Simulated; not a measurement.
# LiCl, B3LYP: a self-consistent calculation at fixed positions

Program: an electronic-structure code (development build), plane waves with its own PAW datasets. The system is an isolated atom, molecule or cluster in a periodic box.

## Input

Lengths are in Å, energies in eV and positions fractional. Keys for the starting density, mixing and convergence are left out.

```yaml
crystal:
  lattice:
    - [11.168836, 0.0, 0.0]
    - [0.0, 11.168836, 0.0]
    - [0.0, 0.0, 11.168836]
  atoms:
    - { symbol: Li, position: [0.5, 0.5, 0.408596702], spin: 1.0 }
    - { symbol: Cl, position: [0.5, 0.5, 0.591403298], spin: 1.0 }
kpoints:
  mp_grid: { grid: [1, 1, 1], shift: [0, 0, 0] }
magnetization:
  spin_polarized: true
scf:
  occupations: { method: gaussian, width: 0.0384 }
hamiltonian:
  pseudopotentials: { kind: paw }
  xc: b3lyp
basis:
  ecutwfc: 420
```

## Result

- Free energy: -1292.3682 eV per cell, -646.1841 eV per atom (its zero depends on the PAW datasets)
- Valence electrons: 10
- k-points at the start of the run: 1
- Spin: collinear, with every site's spin moment under 0.01 μB

Electrons near each atom are the smooth valence density's integral over a sphere (radii in Å: Li 1.40, Cl 1.28). The spheres may overlap, only waves up to 11 Å⁻¹ are summed, and the values aren't ionic charges.

| Atom | Electrons |
|---|---|
| Li 1 | 2.72 |
| Cl 2 | 6.22 |

Long-wave Fourier components of the smooth valence density, as its integral over the cell times exp(-iG·r), in electrons:

| h k l | d, Å | Re | Im |
|---|---|---|---|
| 0 0 1 | 11.169 | -8.08 | 2.74 |
| 0 1 0 | 11.169 | -9.50 | 0.00 |
| 1 0 0 | 11.169 | -9.50 | 0.00 |
| 0 1 1 | 7.898 | 7.68 | -2.54 |
| 0 1 -1 | 7.898 | 7.68 | 2.54 |
| 1 0 1 | 7.898 | 7.68 | -2.54 |
| 1 0 -1 | 7.898 | 7.68 | 2.54 |
| 1 1 0 | 7.898 | 9.03 | 0.00 |
| 1 -1 0 | 7.898 | 9.03 | 0.00 |
| 1 1 1 | 6.448 | -7.31 | 2.34 |
| 1 1 -1 | 6.448 | -7.31 | -2.34 |
| 1 -1 1 | 6.448 | -7.31 | 2.34 |
| 1 -1 -1 | 6.448 | -7.31 | -2.34 |
| 0 0 2 | 5.584 | 3.65 | -3.66 |

This state isn't known to be the ground state.
